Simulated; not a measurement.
# Na2V2F4O4, r2SCAN: a self-consistent calculation at fixed positions

Program: an electronic-structure code (development build), plane waves with its own PAW datasets. The cell is strained, with displaced atoms. It was generated, and needn't be a real material.

## Input

Lengths are in Å, energies in eV and positions fractional. Keys for the starting density, mixing and convergence are left out.

```yaml
crystal:
  lattice:
    - [6.55555069, -0.02045034, 0.03970294]
    - [-0.01147316, 3.67316977, -0.01370213]
    - [-2.5229252, -0.01784557, 6.80164082]
  atoms:
    - { symbol: Na, position: [0.66279222, 0.76368635, 0.21169191] }
    - { symbol: Na, position: [0.36418575, 0.24269291, 0.80033299] }
    - { symbol: V, position: [0.1264149, 0.24715861, 0.20392993] }
    - { symbol: V, position: [0.88421085, 0.7609997, 0.7971993] }
    - { symbol: F, position: [0.62660783, 0.72263658, 0.87988353] }
    - { symbol: F, position: [0.38880144, 0.21630372, 0.12504143] }
    - { symbol: F, position: [0.14077541, 0.71536751, 0.74748448] }
    - { symbol: F, position: [0.86585454, 0.23123929, 0.2564666] }
    - { symbol: O, position: [0.91736612, 0.23742175, 0.85398426] }
    - { symbol: O, position: [0.07983873, 0.7228125, 0.12971141] }
    - { symbol: O, position: [0.70355903, 0.72446753, 0.5569492] }
    - { symbol: O, position: [0.27997439, 0.25749497, 0.45417291] }
kpoints:
  mp_grid: { grid: [3, 5, 3], shift: [0.5, 0.5, 0.5] }
magnetization:
  spin_polarized: false
scf:
  occupations: { method: fermi_dirac, width: 0.122 }
  lower_state_search: "off"
hamiltonian:
  pseudopotentials: { kind: paw }
  xc: r2scan
basis:
  ecutwfc: 500
```

## Result

- Free energy: -14334.8638 eV per cell, -1194.5720 eV per atom (its zero depends on the PAW datasets)
- Energy extrapolated to zero smearing: -14334.8632 eV per cell
- Valence electrons: 96
- k-points at the start of the run: 23
- Spin: not polarised

Electrons near each atom are the smooth valence density's integral over a sphere (radii in Å: Na 1.40, V 1.40, F 0.96, O 0.95). The spheres may overlap, only waves up to 11 Å⁻¹ are summed, and the values aren't ionic charges.

| Atom | Electrons |
|---|---|
| Na 1 | 8.37 |
| Na 2 | 8.33 |
| V 3 | 13.29 |
| V 4 | 13.55 |
| F 5 | 6.73 |
| F 6 | 6.72 |
| F 7 | 6.75 |
| F 8 | 6.75 |
| O 9 | 5.73 |
| O 10 | 5.71 |
| O 11 | 5.54 |
| O 12 | 5.52 |

Long-wave Fourier components of the smooth valence density, as its integral over the cell times exp(-iG·r), in electrons:

| h k l | d, Å | Re | Im |
|---|---|---|---|
| 0 0 1 | 6.817 | 16.9 | 0.45 |
| 1 0 0 | 6.160 | 12.6 | 0.56 |
| 1 0 -1 | 5.627 | 9.41 | 0.31 |
| 1 0 1 | 3.948 | -1.76 | -0.20 |
| 0 1 0 | 3.673 | -0.10 | -0.19 |
| 1 0 -2 | 3.539 | -6.53 | -1.30 |
| 0 0 2 | 3.408 | -31.5 | 0.60 |
| 2 0 -1 | 3.256 | 25.0 | -1.04 |
| 0 1 -1 | 3.244 | 19.1 | 2.90 |
| 0 1 1 | 3.224 | -16.7 | -2.24 |
| 1 -1 0 | 3.167 | 25.2 | -0.31 |
| 1 1 0 | 3.143 | -26.4 | 1.57 |
| 2 0 0 | 3.080 | -7.37 | -0.13 |
| 1 -1 -1 | 3.078 | -13.9 | -1.90 |

This state isn't known to be the ground state.
